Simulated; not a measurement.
# Co5Ho, revPBE with spin-orbit coupling: a self-consistent calculation at fixed positions

Program: an electronic-structure code (development build), plane waves with its own PAW datasets. The cell matches entry 1525428 of the Crystallography Open Database, at 0.998 times its volume per atom.

## Input

Lengths are in Å, energies in eV and positions fractional. Keys for the starting density, mixing and convergence are left out.

```yaml
crystal:
  lattice:
    - [4.87814, 0.0, 0.0]
    - [-2.43907, 4.224593, 0.0]
    - [0.0, 0.0, 4.003652]
  atoms:
    - { symbol: Co, position: [0.5, 0.0, 0.5], spin: 3, spin_axis: [0.0, 0.0, 1.0] }
    - { symbol: Co, position: [0.5, 0.5, 0.5], spin: 3, spin_axis: [0.0, 0.0, 1.0] }
    - { symbol: Co, position: [0.0, 0.5, 0.5], spin: 3, spin_axis: [0.0, 0.0, 1.0] }
    - { symbol: Ho, position: [0.0, 0.0, 0.0], spin: 4, spin_axis: [0.0, 0.0, 1.0] }
    - { symbol: Co, position: [0.3333, 0.6667, 0.0], spin: 3, spin_axis: [0.0, 0.0, 1.0] }
    - { symbol: Co, position: [0.6666, 0.3333, 0.0], spin: 3, spin_axis: [0.0, 0.0, 1.0] }
kpoints:
  mp_grid: { grid: [4, 4, 5], shift: [0.0, 0.0, 0.0] }
magnetization:
  noncollinear: true
  spin_orbit: true
scf:
  occupations: { method: methfessel_paxton, width: 0.1581 }
hamiltonian:
  pseudopotentials: { kind: paw_fr }
  xc: revpbe
basis:
  ecutwfc: 420
```

## Result

- Free energy: -36990.4730 eV per cell, -6165.0788 eV per atom (its zero depends on the PAW datasets)
- Energy extrapolated to zero smearing: -36990.4714 eV per cell
- Valence electrons: 106
- k-points at the start of the run: 30
- Spin: spinor wavefunctions
- Total spin moment of the cell: about (0.0, 0.0, 10.9) μB

Electrons near each atom are the smooth valence density's integral over a sphere (radii in Å: Co 1.39, Ho 1.40). The spheres may overlap, only waves up to 11 Å⁻¹ are summed, and the values aren't ionic charges. The spin moments are the program's own, under a smooth weight round each atom that overlaps its neighbours', so an atom can show some of a neighbour's spin and they needn't add up to the total.

| Atom | Electrons | Spin moment (x, y, z), μB |
|---|---|---|
| Co 1 | 16.93 | 0.00, 0.00, 1.57 |
| Co 2 | 16.93 | 0.00, 0.00, 1.57 |
| Co 3 | 16.93 | 0.00, 0.00, 1.57 |
| Ho 4 | 18.97 | 0.00, 0.00, 3.29 |
| Co 5 | 16.90 | 0.00, 0.00, 1.56 |
| Co 6 | 16.90 | 0.00, 0.00, 1.56 |

Long-wave Fourier components of the smooth valence density, as its integral over the cell times exp(-iG·r), in electrons:

| h k l | d, Å | Re | Im |
|---|---|---|---|
| 1 0 0 | 4.225 | -12.6 | 0.00 |
| 1 -1 0 | 4.225 | -12.6 | 0.00 |
| 0 1 0 | 4.225 | -12.6 | 0.00 |
| 0 0 1 | 4.004 | 1.76 | 0.00 |
| 1 0 1 | 2.906 | 13.2 | 0.00 |
| 1 0 -1 | 2.906 | 13.2 | 0.00 |
| 1 -1 1 | 2.906 | 13.2 | 0.00 |
| 1 -1 -1 | 2.906 | 13.2 | 0.00 |
| 0 1 1 | 2.906 | 13.2 | 0.00 |
| 0 1 -1 | 2.906 | 13.2 | 0.00 |
| 2 -1 0 | 2.439 | 22.5 | 0.01 |
| 1 1 0 | 2.439 | 22.5 | 0.01 |
| 1 -2 0 | 2.439 | 22.5 | 0.01 |
| 2 0 0 | 2.112 | 29.8 | -0.01 |

This state isn't known to be the ground state. An open f shell has many self-consistent states, and a run often ends in a higher one.
